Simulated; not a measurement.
# SmAs, PBE +U: a self-consistent calculation at fixed positions

Program: an electronic-structure code (development build), plane waves with its own PAW datasets. The cell is a known structure type with other elements put in, at an estimated volume. It was generated, and needn't be a real material.

## Input

Lengths are in Å, energies in eV and positions fractional. Keys for the starting density, mixing and convergence are left out.

```yaml
crystal:
  lattice:
    - [0.0, 2.96084695, 2.96084695]
    - [2.96084695, 0.0, 2.96084695]
    - [2.96084695, 2.96084695, 0.0]
  symmetry: { detect: false, time_reversal: true }
  atoms:
    - { symbol: Sm, position: [0.0, 0.0, 0.0], spin: 5.0 }
    - { symbol: As, position: [0.5, 0.5, 0.5] }
kpoints:
  mp_grid: { grid: [5, 5, 5], shift: [0.0, 0.0, 0.0] }
magnetization:
  spin_polarized: true
scf:
  occupations: { method: fermi_dirac, width: 0.0318 }
hamiltonian:
  pseudopotentials: { kind: paw }
  xc: pbe
  hubbard:
    projectors: all-electron-ortho-atomic
    sites: [{ species: Sm, l: f, u_eff: 6.64 }]
basis:
  ecutwfc: 420
```

## Result

- Free energy: -13102.1521 eV per cell, -6551.0760 eV per atom (its zero depends on the PAW datasets)
- Energy extrapolated to zero smearing: -13102.1514 eV per cell
- Valence electrons: 31
- k-points at the start of the run: 63
- Spin: collinear
- Total spin moment of the cell: about 5.0 μB

Electrons near each atom are the smooth valence density's integral over a sphere (radii in Å: Sm 1.40, As 1.40). The spheres may overlap, only waves up to 11 Å⁻¹ are summed, and the values aren't ionic charges. The spin moments are the program's own, from other spheres that don't overlap.

| Atom | Electrons | Spin moment, μB |
|---|---|---|
| Sm 1 | 13.55 | 5.05 |
| As 2 | 14.25 | -0.09 |

Eigenvalues of the Hubbard occupation matrices (spin up; spin down):

- Sm 1 4f: 0.03 0.03 1.00 1.00 1.00 1.00 1.00; 0.00 0.00 0.00 0.00 0.01 0.01 0.01

Long-wave Fourier components of the smooth valence density, as its integral over the cell times exp(-iG·r), in electrons:

| h k l | d, Å | Re | Im |
|---|---|---|---|
| 0 1 0 | 3.419 | -1.37 | 0.00 |
| 1 0 0 | 3.419 | -1.37 | 0.00 |
| 0 0 1 | 3.419 | -1.37 | 0.00 |
| 1 1 1 | 3.419 | -1.37 | 0.00 |
| 0 1 1 | 2.961 | 18.5 | 0.00 |
| 1 0 1 | 2.961 | 18.5 | 0.00 |
| 1 1 0 | 2.961 | 18.5 | 0.00 |
| 0 1 -1 | 2.094 | 12.9 | 0.00 |
| 1 0 -1 | 2.094 | 12.9 | 0.00 |
| 1 1 2 | 2.094 | 12.9 | 0.00 |
| 1 2 1 | 2.094 | 12.9 | 0.00 |
| 1 -1 0 | 2.094 | 12.9 | 0.00 |
| 2 1 1 | 2.094 | 12.9 | 0.00 |
| 0 2 1 | 1.786 | -2.21 | 0.00 |

This state isn't known to be the ground state. An open f shell has many self-consistent states, and a run often ends in a higher one.
